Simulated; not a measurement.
# Cs2YCl6Rb, a composed functional: a self-consistent calculation at fixed positions

Program: an electronic-structure code (development build), plane waves with its own PAW datasets. The cell is a known structure type with other elements put in, at an estimated volume. It was generated, and needn't be a real material.

## Input

Lengths are in Å, energies in eV and positions fractional. Keys for the starting density, mixing and convergence are left out.

```yaml
crystal:
  lattice:
    - [0.0, 5.58463, 5.58463]
    - [5.58463, 0.0, 5.58463]
    - [5.58463, 5.58463, 0.0]
  atoms:
    - { symbol: Cs, position: [0.25, 0.25, 0.25] }
    - { symbol: Cs, position: [0.75, 0.75, 0.75] }
    - { symbol: "Y", position: [0.0, 0.0, 0.0] }
    - { symbol: Cl, position: [0.7561, 0.2439, 0.2439] }
    - { symbol: Cl, position: [0.2439, 0.7561, 0.2439] }
    - { symbol: Cl, position: [0.2439, 0.7561, 0.7561] }
    - { symbol: Cl, position: [0.7561, 0.2439, 0.7561] }
    - { symbol: Cl, position: [0.2439, 0.2439, 0.7561] }
    - { symbol: Cl, position: [0.7561, 0.7561, 0.2439] }
    - { symbol: Rb, position: [0.5, 0.5, 0.5] }
kpoints:
  mp_grid: { grid: [3, 3, 3], shift: [0.0, 0.0, 0.0] }
magnetization:
  spin_polarized: false
scf:
  occupations: { method: fermi_dirac, width: 0.0394 }
  lower_state_search: "off"
hamiltonian:
  pseudopotentials: { kind: paw }
  xc: { exchange: { rpbe: 0.31, b88: 0.69 }, correlation: pbe }
total_charge: -1
basis:
  ecutwfc: 420
```

## Result

- Free energy: -25031.4237 eV per cell, -2503.1424 eV per atom (its zero depends on the PAW datasets)
- Energy extrapolated to zero smearing: -25031.4015 eV per cell
- Valence electrons: 81
- k-points at the start of the run: 4
- Spin: not polarised

Electrons near each atom are the smooth valence density's integral over a sphere (radii in Å: Cs 1.40, Y 1.40, Cl 1.28, Rb 1.40). The spheres may overlap, only waves up to 11 Å⁻¹ are summed, and the values aren't ionic charges.

| Atom | Electrons |
|---|---|
| Cs 1 | 6.70 |
| Cs 2 | 6.70 |
| Y 3 | 8.93 |
| Cl 4 | 6.27 |
| Cl 5 | 6.27 |
| Cl 6 | 6.27 |
| Cl 7 | 6.27 |
| Cl 8 | 6.27 |
| Cl 9 | 6.27 |
| Rb 10 | 7.62 |

Long-wave Fourier components of the smooth valence density, as its integral over the cell times exp(-iG·r), in electrons:

| h k l | d, Å | Re | Im |
|---|---|---|---|
| 0 0 1 | 6.449 | 3.02 | 0.00 |
| 0 1 0 | 6.449 | 3.02 | 0.00 |
| 1 0 0 | 6.449 | 3.02 | 0.00 |
| 1 1 1 | 6.449 | 3.02 | 0.00 |
| 0 1 1 | 5.585 | 14.8 | 0.00 |
| 1 0 1 | 5.585 | 14.8 | 0.00 |
| 1 1 0 | 5.585 | 14.8 | 0.00 |
| 0 1 -1 | 3.949 | 11.9 | 0.00 |
| 1 0 -1 | 3.949 | 11.9 | 0.00 |
| 1 1 2 | 3.949 | 11.9 | 0.00 |
| 1 2 1 | 3.949 | 11.9 | 0.00 |
| 1 -1 0 | 3.949 | 11.9 | 0.00 |
| 2 1 1 | 3.949 | 11.9 | 0.00 |
| 1 1 -1 | 3.368 | 0.81 | 0.00 |

This state isn't known to be the ground state.
